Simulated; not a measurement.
# Pb2Pd4Gd4, PBE: a self-consistent calculation at fixed positions

Program: an electronic-structure code (development build), plane waves with its own PAW datasets. The cell is strained, with displaced atoms. It was generated, and needn't be a real material.

## Input

Lengths are in Å, energies in eV and positions fractional. Keys for the starting density, mixing and convergence are left out.

```yaml
crystal:
  lattice:
    - [7.768287, 0.136661, -0.18166]
    - [0.136661, 7.753087, 0.106953]
    - [-0.086845, 0.05113, 3.545702]
  atoms:
    - { symbol: Pb, position: [0.009018, 0.007105, 0.038073] }
    - { symbol: Pb, position: [0.490845, 0.507018, 0.978991] }
    - { symbol: Pd, position: [0.368928, 0.87685, 0.019649] }
    - { symbol: Pd, position: [0.12742, 0.387455, 0.040303] }
    - { symbol: Pd, position: [0.620585, 0.118291, 0.016617] }
    - { symbol: Pd, position: [0.894854, 0.637243, 0.972723] }
    - { symbol: Gd, position: [0.171519, 0.654591, 0.499382] }
    - { symbol: Gd, position: [0.340187, 0.15464, 0.48319] }
    - { symbol: Gd, position: [0.840335, 0.320512, 0.476286] }
    - { symbol: Gd, position: [0.682695, 0.841059, 0.522724] }
kpoints:
  mp_grid: { grid: [3, 3, 5], shift: [0.0, 0.0, 0.0] }
magnetization:
  spin_polarized: false
scf:
  occupations: { method: fermi_dirac }
  lower_state_search: "off"
hamiltonian:
  pseudopotentials: { kind: paw }
  xc: pbe
basis:
  ecutwfc: 420
```

## Result

- Free energy: -89011.6276 eV per cell, -8901.1628 eV per atom (its zero depends on the PAW datasets)
- Energy extrapolated to zero smearing: -89009.9860 eV per cell
- Valence electrons: 172
- k-points at the start of the run: 23
- Spin: not polarised

Electrons near each atom are the smooth valence density's integral over a sphere (radii in Å: Pb 1.40, Pd 1.40, Gd 1.40). The spheres may overlap, only waves up to 11 Å⁻¹ are summed, and the values aren't ionic charges.

| Atom | Electrons |
|---|---|
| Pb 1 | 12.15 |
| Pb 2 | 12.11 |
| Pd 3 | 17.44 |
| Pd 4 | 17.51 |
| Pd 5 | 17.47 |
| Pd 6 | 17.47 |
| Gd 7 | 16.07 |
| Gd 8 | 16.04 |
| Gd 9 | 15.95 |
| Gd 10 | 16.00 |

Long-wave Fourier components of the smooth valence density, as its integral over the cell times exp(-iG·r), in electrons:

| h k l | d, Å | Re | Im |
|---|---|---|---|
| 1 0 0 | 7.758 | 2.39 | -3.47 |
| 0 1 0 | 7.747 | 2.52 | 1.19 |
| 1 1 0 | 5.584 | -24.0 | 5.97 |
| 1 -1 0 | 5.385 | -26.1 | 2.66 |
| 2 0 0 | 3.879 | -4.77 | 2.50 |
| 0 2 0 | 3.873 | -2.23 | -3.91 |
| 0 0 1 | 3.542 | 21.4 | -6.36 |
| 2 1 0 | 3.520 | -4.91 | -0.19 |
| 1 2 0 | 3.517 | -4.21 | -5.97 |
| 2 -1 0 | 3.419 | -1.44 | 3.48 |
| 1 -2 0 | 3.416 | -1.74 | -6.95 |
| 1 0 -1 | 3.283 | 4.73 | -0.29 |
| 0 1 1 | 3.257 | -7.97 | -0.76 |
| 0 1 -1 | 3.186 | 6.72 | 5.42 |

This state isn't known to be the ground state.
